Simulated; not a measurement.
# Sr2Ag2Sn2, a composed functional: a self-consistent calculation at fixed positions

Program: an electronic-structure code (development build), plane waves with its own PAW datasets. The cell is a known structure type with other elements put in, at an estimated volume, with no exact symmetry. It was generated, and needn't be a real material.

## Input

Lengths are in Å, energies in eV and positions fractional. Keys for the starting density, mixing and convergence are left out.

```yaml
crystal:
  lattice:
    - [4.81442208, -0.03291597, 0.03575819]
    - [-2.43571645, 4.11209828, -0.02603673]
    - [0.06218751, -0.01638237, 8.36689985]
  atoms:
    - { symbol: Sr, position: [0.02209, 0.991679, 0.009531] }
    - { symbol: Sr, position: [0.022479, 0.028091, 0.492074] }
    - { symbol: Ag, position: [0.348623, 0.671554, 0.252293] }
    - { symbol: Ag, position: [0.663742, 0.337696, 0.784128] }
    - { symbol: Sn, position: [0.342245, 0.692092, 0.770117] }
    - { symbol: Sn, position: [0.687698, 0.364407, 0.254653] }
kpoints:
  mp_grid: { grid: [4, 5, 2], shift: [0.5, 0.5, 0.5] }
magnetization:
  spin_polarized: false
scf:
  occupations: { method: fermi_dirac }
  lower_state_search: "off"
hamiltonian:
  pseudopotentials: { kind: paw }
  xc:
    exchange: { pbe: { weight: 1.0, kappa: 1.042, mu: 0.2253 } }
    correlation: pbe
basis:
  ecutwfc: 420
```

## Result

- Free energy: -34368.1930 eV per cell, -5728.0322 eV per atom (its zero depends on the PAW datasets)
- Energy extrapolated to zero smearing: -34368.1290 eV per cell
- Valence electrons: 86
- k-points at the start of the run: 20
- Spin: not polarised

Electrons near each atom are the smooth valence density's integral over a sphere (radii in Å: Sr 1.40, Ag 1.40, Sn 1.40). The spheres may overlap, only waves up to 11 Å⁻¹ are summed, and the values aren't ionic charges.

| Atom | Electrons |
|---|---|
| Sr 1 | 8.06 |
| Sr 2 | 8.02 |
| Ag 3 | 18.14 |
| Ag 4 | 18.13 |
| Sn 5 | 12.32 |
| Sn 6 | 12.36 |

Long-wave Fourier components of the smooth valence density, as its integral over the cell times exp(-iG·r), in electrons:

| h k l | d, Å | Re | Im |
|---|---|---|---|
| 0 0 1 | 8.366 | 4.83 | -1.48 |
| 0 0 2 | 4.183 | -36.8 | 9.86 |
| 1 -1 0 | 4.175 | -11.9 | -1.76 |
| 1 0 0 | 4.125 | -13.7 | -0.20 |
| 0 1 0 | 4.095 | -13.1 | 1.52 |
| 1 -1 1 | 3.758 | 7.07 | -5.06 |
| 1 0 1 | 3.716 | -9.01 | 0.46 |
| 1 -1 -1 | 3.714 | -11.0 | -0.92 |
| 1 0 -1 | 3.684 | 5.02 | 2.59 |
| 0 1 -1 | 3.684 | -10.1 | -1.91 |
| 0 1 1 | 3.673 | 6.85 | 1.60 |
| 1 -1 2 | 2.977 | 30.9 | -4.96 |
| 1 0 2 | 2.953 | 26.4 | -5.97 |
| 1 -1 -2 | 2.933 | 24.6 | 3.10 |

This state isn't known to be the ground state.
